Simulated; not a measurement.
# O2Sm2Sb, PBE: a self-consistent calculation at fixed positions

Program: an electronic-structure code (development build), plane waves with its own PAW datasets. The cell is a known structure type with other elements put in, then strained and with its atoms displaced. It was generated, and needn't be a real material.

## Input

Lengths are in Å, energies in eV and positions fractional. Keys for the starting density, mixing and convergence are left out.

```yaml
crystal:
  lattice:
    - [-0.051457, 3.842898, -0.090476]
    - [3.821617, -0.051457, -0.039143]
    - [1.947025, 2.038903, -6.189436]
  atoms:
    - { symbol: O, position: [0.221702, 0.733832, 0.511777] }
    - { symbol: O, position: [0.748408, 0.237095, 0.510917] }
    - { symbol: Sm, position: [0.354779, 0.347937, 0.319144] }
    - { symbol: Sm, position: [0.632229, 0.659667, 0.682017] }
    - { symbol: Sb, position: [0.997611, 0.992667, 0.009181] }
kpoints:
  mp_grid: { grid: [5, 5, 3], shift: [0.5, 0.5, 0.5] }
magnetization:
  spin_polarized: false
scf:
  occupations: { method: fermi_dirac }
  lower_state_search: "off"
hamiltonian:
  pseudopotentials: { kind: paw }
  xc: pbe
basis:
  ecutwfc: 420
```

## Result

- Free energy: -24107.0269 eV per cell, -4821.4054 eV per atom (its zero depends on the PAW datasets)
- Energy extrapolated to zero smearing: -24106.3900 eV per cell
- Valence electrons: 59
- k-points at the start of the run: 38
- Spin: not polarised

Electrons near each atom are the smooth valence density's integral over a sphere (radii in Å: O 0.95, Sm 1.40, Sb 1.40). The spheres may overlap, only waves up to 11 Å⁻¹ are summed, and the values aren't ionic charges.

| Atom | Electrons |
|---|---|
| O 1 | 5.76 |
| O 2 | 5.77 |
| Sm 3 | 13.93 |
| Sm 4 | 14.04 |
| Sb 5 | 13.17 |

Long-wave Fourier components of the smooth valence density, as its integral over the cell times exp(-iG·r), in electrons:

| h k l | d, Å | Re | Im |
|---|---|---|---|
| 0 0 1 | 6.119 | -9.47 | 0.10 |
| 1 0 1 | 3.713 | 0.80 | -0.80 |
| 0 1 1 | 3.669 | -0.28 | 0.17 |
| 0 1 0 | 3.624 | -1.20 | 0.75 |
| 1 0 0 | 3.614 | -2.02 | -0.30 |
| 0 0 2 | 3.059 | 6.42 | -2.26 |
| 1 0 2 | 2.864 | 25.8 | -0.34 |
| 0 1 2 | 2.818 | 24.5 | -1.08 |
| 0 1 -1 | 2.759 | 24.0 | 0.56 |
| 1 -1 0 | 2.746 | 15.4 | 0.74 |
| 1 0 -1 | 2.732 | 22.5 | 1.14 |
| 1 1 1 | 2.671 | 14.9 | -0.71 |
| 1 -1 1 | 2.523 | 8.07 | -1.67 |
| 1 1 2 | 2.492 | 7.48 | -0.15 |

This state isn't known to be the ground state.
